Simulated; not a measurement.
# ErV2O8K3, r2SCAN +U: a self-consistent calculation at fixed positions

Program: an electronic-structure code (development build), plane waves with its own PAW datasets. The cell is a known structure type with other elements put in, then strained and with its atoms displaced. It was generated, and needn't be a real material.

## Input

Lengths are in Å, energies in eV and positions fractional. Keys for the starting density, mixing and convergence are left out.

```yaml
crystal:
  lattice:
    - [5.896707, 0.005275, -0.008446]
    - [-2.943786, 5.13012, 0.007962]
    - [-0.010953, 0.005598, 7.689807]
  atoms:
    - { symbol: Er, position: [0.998354, 0.002743, 0.495203] }
    - { symbol: V, position: [0.673827, 0.337561, 0.744338] }
    - { symbol: V, position: [0.326877, 0.666295, 0.257149] }
    - { symbol: O, position: [0.670458, 0.338223, 0.967952] }
    - { symbol: O, position: [0.33614, 0.662248, 0.027903] }
    - { symbol: O, position: [0.345718, 0.173436, 0.662383] }
    - { symbol: O, position: [0.828679, 0.168745, 0.665513] }
    - { symbol: O, position: [0.826843, 0.653168, 0.665616] }
    - { symbol: O, position: [0.179051, 0.342126, 0.331387] }
    - { symbol: O, position: [0.162417, 0.823735, 0.336484] }
    - { symbol: O, position: [0.653455, 0.828299, 0.333904] }
    - { symbol: K, position: [0.670496, 0.334314, 0.305065] }
    - { symbol: K, position: [0.338133, 0.669032, 0.688316] }
    - { symbol: K, position: [0.006593, 0.014888, 0.997679] }
kpoints:
  mp_grid: { grid: [4, 4, 3], shift: [0.0, 0.0, 0.5] }
magnetization:
  spin_polarized: false
scf:
  occupations: { method: gaussian, width: 0.0643 }
hamiltonian:
  pseudopotentials: { kind: paw }
  xc: r2scan
  hubbard:
    projectors: all-electron-ortho-atomic
    sites:
      - { species: Er, l: f, u_eff: 5.58 }
      - { species: V, l: d, u_eff: 3.84 }
total_charge: 1
basis:
  ecutwfc: 500
```

## Result

- Free energy: -27117.5482 eV per cell, -1936.9677 eV per atom (its zero depends on the PAW datasets)
- Energy extrapolated to zero smearing: -27117.5407 eV per cell
- Valence electrons: 122
- k-points at the start of the run: 26
- Spin: not polarised

Electrons near each atom are the smooth valence density's integral over a sphere (radii in Å: Er 1.40, V 1.40, O 0.95, K 1.40). The spheres may overlap, only waves up to 11 Å⁻¹ are summed, and the values aren't ionic charges.

| Atom | Electrons |
|---|---|
| Er 1 | 20.12 |
| V 2 | 14.19 |
| V 3 | 14.02 |
| O 4 | 5.61 |
| O 5 | 5.57 |
| O 6 | 5.69 |
| O 7 | 5.73 |
| O 8 | 5.72 |
| O 9 | 5.72 |
| O 10 | 5.74 |
| O 11 | 5.71 |
| K 12 | 7.84 |
| K 13 | 7.84 |
| K 14 | 7.77 |

Eigenvalues of the Hubbard occupation matrices (for one spin):

- Er 1 4f: 0.04 0.46 1.00 1.00 1.00 1.00 1.00
- V 2 3d: 0.27 0.27 0.33 0.34 0.36
- V 3 3d: 0.27 0.27 0.33 0.34 0.36

Long-wave Fourier components of the smooth valence density, as its integral over the cell times exp(-iG·r), in electrons:

| h k l | d, Å | Re | Im |
|---|---|---|---|
| 0 0 1 | 7.690 | -25.0 | -0.52 |
| 0 1 0 | 5.133 | 5.84 | -0.77 |
| 1 0 0 | 5.117 | 7.15 | 0.28 |
| 1 -1 0 | 5.109 | 6.55 | 0.81 |
| 0 1 1 | 4.272 | 0.93 | -1.12 |
| 0 1 -1 | 4.266 | -32.2 | -0.14 |
| 1 0 -1 | 4.263 | 2.15 | 0.58 |
| 1 -1 -1 | 4.262 | -31.5 | 0.41 |
| 1 0 1 | 4.257 | -32.5 | -0.76 |
| 1 -1 1 | 4.249 | 1.24 | -0.50 |
| 0 0 2 | 3.845 | -10.5 | 1.05 |
| 0 1 2 | 3.079 | 25.9 | 0.45 |
| 1 -1 -2 | 3.077 | 25.5 | -0.13 |
| 1 0 -2 | 3.076 | 25.4 | -1.89 |

This state isn't known to be the ground state.
